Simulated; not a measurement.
# Fe3O8ClPb4, PBE: a self-consistent calculation at fixed positions

Program: an electronic-structure code (development build), plane waves with its own PAW datasets. The cell is strained, with displaced atoms. It was generated, and needn't be a real material.

## Input

Lengths are in Å, energies in eV and positions fractional. Keys for the starting density, mixing and convergence are left out.

```yaml
crystal:
  lattice:
    - [3.935766, 0.123785, -0.050132]
    - [0.123785, 3.845312, 0.09325]
    - [-0.196023, 0.364617, 15.555762]
  atoms:
    - { symbol: Fe, position: [0.924743, 0.989581, 0.477676] }
    - { symbol: O, position: [0.981028, 0.499619, 0.520076] }
    - { symbol: O, position: [0.433001, 0.023511, 0.492303] }
    - { symbol: Cl, position: [0.027445, 0.032701, 0.006833] }
    - { symbol: Pb, position: [0.48571, 0.509173, 0.115931] }
    - { symbol: Pb, position: [0.496829, 0.48705, 0.873163] }
    - { symbol: Pb, position: [0.531222, 0.43025, 0.370523] }
    - { symbol: Pb, position: [0.506069, 0.544311, 0.620225] }
    - { symbol: Fe, position: [0.989789, 0.039261, 0.237747] }
    - { symbol: Fe, position: [0.983599, 0.964926, 0.756163] }
    - { symbol: O, position: [0.989102, 0.962923, 0.368614] }
    - { symbol: O, position: [0.00112, 0.989203, 0.62994] }
    - { symbol: O, position: [0.002005, 0.490888, 0.20886] }
    - { symbol: O, position: [0.560704, 0.064944, 0.207065] }
    - { symbol: O, position: [0.99581, 0.494467, 0.791471] }
    - { symbol: O, position: [0.508072, 0.02398, 0.782155] }
kpoints:
  mp_grid: { grid: [5, 5, 2], shift: [0.0, 0.0, 0.0] }
magnetization:
  spin_polarized: false
scf:
  occupations: { method: fermi_dirac }
  lower_state_search: "off"
hamiltonian:
  pseudopotentials: { kind: paw }
  xc: pbe
basis:
  ecutwfc: 420
```

## Result

- Free energy: -66679.2539 eV per cell, -4167.4534 eV per atom (its zero depends on the PAW datasets)
- Energy extrapolated to zero smearing: -66678.9649 eV per cell
- Valence electrons: 159
- k-points at the start of the run: 26
- Spin: not polarised

Electrons near each atom are the smooth valence density's integral over a sphere (radii in Å: Fe 1.40, O 0.95, Cl 1.28, Pb 1.40). The spheres may overlap, only waves up to 11 Å⁻¹ are summed, and the values aren't ionic charges.

| Atom | Electrons |
|---|---|
| Fe 1 | 16.60 |
| O 2 | 5.55 |
| O 3 | 5.60 |
| Cl 4 | 6.19 |
| Pb 5 | 11.95 |
| Pb 6 | 11.96 |
| Pb 7 | 11.85 |
| Pb 8 | 11.80 |
| Fe 9 | 16.57 |
| Fe 10 | 16.11 |
| O 11 | 5.67 |
| O 12 | 5.51 |
| O 13 | 5.66 |
| O 14 | 5.71 |
| O 15 | 5.65 |
| O 16 | 5.61 |

Long-wave Fourier components of the smooth valence density, as its integral over the cell times exp(-iG·r), in electrons:

| h k l | d, Å | Re | Im |
|---|---|---|---|
| 0 0 1 | 15.538 | -20.7 | -1.81 |
| 0 0 2 | 7.769 | -17.6 | 0.88 |
| 0 0 3 | 5.179 | -27.6 | -6.11 |
| 1 0 0 | 3.929 | 15.4 | 9.39 |
| 0 0 4 | 3.885 | 14.1 | 2.45 |
| 0 1 0 | 3.836 | 15.8 | -4.47 |
| 1 0 -1 | 3.834 | -14.9 | -5.16 |
| 1 0 1 | 3.784 | -10.0 | -8.37 |
| 0 1 1 | 3.767 | -24.8 | -4.92 |
| 0 1 -1 | 3.683 | -4.74 | 0.52 |
| 1 0 -2 | 3.546 | -8.17 | -1.42 |
| 0 1 2 | 3.508 | -4.31 | 6.17 |
| 1 0 2 | 3.467 | -13.7 | -0.34 |
| 0 1 -2 | 3.375 | -13.5 | -1.14 |

This state isn't known to be the ground state.
